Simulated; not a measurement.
# Ru4Ti4, LDA: a self-consistent calculation at fixed positions

Program: an electronic-structure code (development build), plane waves with its own PAW datasets. The cell is strained, with displaced atoms. It was generated, and needn't be a real material.

## Input

Lengths are in Å, energies in eV and positions fractional. Keys for the starting density, mixing and convergence are left out.

```yaml
crystal:
  lattice:
    - [3.08286, -9.8e-05, -3.083075]
    - [-0.000262, 6.166019, -6.7e-05]
    - [3.08283, -0.000165, 3.083045]
  atoms:
    - { symbol: Ru, position: [0.96742, 0.999025, 0.003144] }
    - { symbol: Ru, position: [0.004321, 0.487841, 0.999197] }
    - { symbol: Ru, position: [0.500642, 0.996469, 0.557575] }
    - { symbol: Ru, position: [0.529173, 0.495129, 0.492442] }
    - { symbol: Ti, position: [0.99208, 0.26128, 0.494997] }
    - { symbol: Ti, position: [0.008241, 0.76033, 0.497424] }
    - { symbol: Ti, position: [0.51578, 0.258665, 0.016182] }
    - { symbol: Ti, position: [0.486337, 0.724459, 0.991597] }
kpoints:
  mp_grid: { grid: [4, 3, 4], shift: [0.5, 0.5, 0.5] }
magnetization:
  spin_polarized: false
scf:
  occupations: { method: fermi_dirac }
  lower_state_search: "off"
hamiltonian:
  pseudopotentials: { kind: paw }
  xc: lda
basis:
  ecutwfc: 420
```

## Result

- Free energy: -32839.4085 eV per cell, -4104.9261 eV per atom (its zero depends on the PAW datasets)
- Energy extrapolated to zero smearing: -32839.3525 eV per cell
- Valence electrons: 112
- k-points at the start of the run: 24
- Spin: not polarised

Electrons near each atom are the smooth valence density's integral over a sphere (radii in Å: Ru 1.40, Ti 1.40). The spheres may overlap, only waves up to 11 Å⁻¹ are summed, and the values aren't ionic charges.

| Atom | Electrons |
|---|---|
| Ru 1 | 15.29 |
| Ru 2 | 15.39 |
| Ru 3 | 15.29 |
| Ru 4 | 15.40 |
| Ti 5 | 11.28 |
| Ti 6 | 11.18 |
| Ti 7 | 11.32 |
| Ti 8 | 11.26 |

Long-wave Fourier components of the smooth valence density, as its integral over the cell times exp(-iG·r), in electrons:

| h k l | d, Å | Re | Im |
|---|---|---|---|
| 0 1 0 | 6.166 | -2.23 | -1.23 |
| 1 0 0 | 4.360 | 0.00 | 4.66 |
| 0 0 1 | 4.360 | 0.78 | 2.76 |
| 0 1 -1 | 3.560 | 0.51 | -4.93 |
| 1 -1 0 | 3.560 | -1.06 | 1.20 |
| 1 1 0 | 3.560 | 3.73 | -0.02 |
| 0 1 1 | 3.560 | -2.49 | 3.44 |
| 1 0 -1 | 3.083 | 8.67 | 3.22 |
| 0 2 0 | 3.083 | 10.2 | 3.19 |
| 1 0 1 | 3.083 | 9.15 | -3.20 |
| 1 1 -1 | 2.758 | 0.42 | 6.94 |
| 1 -1 -1 | 2.757 | 1.51 | 8.15 |
| 1 -1 1 | 2.757 | -0.66 | 0.71 |
| 1 1 1 | 2.757 | 2.33 | -0.73 |

This state isn't known to be the ground state.
